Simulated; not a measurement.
# Li2CaF8HfAg12S4I4, BLYP: a self-consistent calculation at fixed positions

Program: an electronic-structure code (development build), plane waves with its own PAW datasets. The cell is a stack of two films. It was generated, and needn't be a real material.

## Input

Lengths are in Å, energies in eV and positions fractional. Keys for the starting density, mixing and convergence are left out.

```yaml
crystal:
  lattice:
    - [5.076559, 0.022769, -0.029171]
    - [0.022769, 5.112241, 0.000355]
    - [-0.144558, 0.001758, 24.987133]
  atoms:
    - { symbol: Li, position: [0.491012, 0.919927, 0.163673] }
    - { symbol: Ca, position: [0.968905, 0.369539, 0.159742] }
    - { symbol: F, position: [0.601828, 0.183019, 0.206394] }
    - { symbol: F, position: [0.177319, 0.049676, 0.120049] }
    - { symbol: F, position: [0.356798, 0.606336, 0.197602] }
    - { symbol: F, position: [0.795461, 0.776676, 0.125801] }
    - { symbol: F, position: [0.656327, 0.709016, 0.014322] }
    - { symbol: F, position: [0.227355, 0.611472, 0.087372] }
    - { symbol: F, position: [0.293055, 0.121372, 0.026743] }
    - { symbol: F, position: [0.831371, 0.240755, 0.083855] }
    - { symbol: Hf, position: [0.040148, 0.868785, 0.050827] }
    - { symbol: Li, position: [0.50758, 0.392267, 0.047397] }
    - { symbol: Ag, position: [0.989145, 0.8834, 0.34216] }
    - { symbol: Ag, position: [0.978283, 0.85767, 0.525501] }
    - { symbol: Ag, position: [0.960649, 0.887483, 0.711519] }
    - { symbol: Ag, position: [0.956755, 0.821268, 0.900228] }
    - { symbol: Ag, position: [0.829788, 0.357955, 0.274761] }
    - { symbol: Ag, position: [0.855154, 0.390247, 0.465955] }
    - { symbol: Ag, position: [0.843481, 0.366793, 0.659147] }
    - { symbol: Ag, position: [0.848661, 0.384736, 0.836869] }
    - { symbol: Ag, position: [0.480502, 0.230188, 0.364055] }
    - { symbol: Ag, position: [0.523963, 0.243362, 0.553412] }
    - { symbol: Ag, position: [0.452242, 0.183938, 0.73857] }
    - { symbol: Ag, position: [0.51479, 0.218095, 0.931082] }
    - { symbol: S, position: [0.997413, 0.365434, 0.375442] }
    - { symbol: S, position: [0.975759, 0.341087, 0.559527] }
    - { symbol: S, position: [0.026048, 0.374423, 0.750193] }
    - { symbol: S, position: [0.997576, 0.362168, 0.926087] }
    - { symbol: I, position: [0.475123, 0.880932, 0.274] }
    - { symbol: I, position: [0.479119, 0.838809, 0.455773] }
    - { symbol: I, position: [0.432604, 0.859126, 0.645004] }
    - { symbol: I, position: [0.527061, 0.834884, 0.827914] }
kpoints:
  mp_grid: { grid: [4, 4, 1], shift: [0.0, 0.0, 0.0] }
magnetization:
  spin_polarized: false
scf:
  occupations: { method: gaussian, width: 0.0892 }
  lower_state_search: "off"
hamiltonian:
  pseudopotentials: { kind: paw }
  xc: blyp
basis:
  ecutwfc: 420
```

## Result

- Free energy: -149497.0032 eV per cell, -4671.7814 eV per atom (its zero depends on the PAW datasets)
- Energy extrapolated to zero smearing: -149496.9925 eV per cell
- Valence electrons: 418
- k-points at the start of the run: 10
- Spin: not polarised

Electrons near each atom are the smooth valence density's integral over a sphere (radii in Å: Li 1.40, Ca 1.40, F 0.96, Hf 1.40, Ag 1.40, S 1.32, I 1.40). The spheres may overlap, only waves up to 11 Å⁻¹ are summed, and the values aren't ionic charges.

| Atom | Electrons |
|---|---|
| Li 1 | 3.71 |
| Ca 2 | 8.54 |
| F 3 | 6.73 |
| F 4 | 6.79 |
| F 5 | 6.69 |
| F 6 | 6.71 |
| F 7 | 6.66 |
| F 8 | 6.81 |
| F 9 | 6.78 |
| F 10 | 6.74 |
| Hf 11 | 24.22 |
| Li 12 | 3.35 |
| Ag 13 | 17.92 |
| Ag 14 | 17.92 |
| Ag 15 | 17.95 |
| Ag 16 | 18.02 |
| Ag 17 | 17.94 |
| Ag 18 | 18.13 |
| Ag 19 | 18.02 |
| Ag 20 | 18.23 |
| Ag 21 | 17.98 |
| Ag 22 | 18.01 |
| Ag 23 | 18.07 |
| Ag 24 | 17.90 |
| S 25 | 5.36 |
| S 26 | 5.41 |
| S 27 | 5.44 |
| S 28 | 5.36 |
| I 29 | 15.12 |
| I 30 | 15.10 |
| I 31 | 15.10 |
| I 32 | 15.13 |

Long-wave Fourier components of the smooth valence density, as its integral over the cell times exp(-iG·r), in electrons:

| h k l | d, Å | Re | Im |
|---|---|---|---|
| 0 0 1 | 24.986 | -5.91 | 6.33 |
| 0 0 2 | 12.493 | 1.09 | 3.96 |
| 0 0 3 | 8.329 | 9.21 | -12.3 |
| 0 0 4 | 6.247 | -1.35 | -19.7 |
| 0 1 0 | 5.112 | 43.1 | -18.1 |
| 1 0 0 | 5.076 | 18.3 | 49.0 |
| 0 1 1 | 5.008 | 10.8 | 22.1 |
| 0 1 -1 | 5.008 | -0.84 | 16.6 |
| 0 0 5 | 4.997 | -64.7 | -16.1 |
| 1 0 -1 | 4.986 | 29.8 | -12.7 |
| 1 0 1 | 4.963 | 6.28 | -16.4 |
| 0 1 2 | 4.732 | 13.6 | 10.6 |
| 0 1 -2 | 4.731 | -3.81 | 19.1 |
| 1 0 -2 | 4.722 | 38.2 | 5.70 |

This state isn't known to be the ground state.
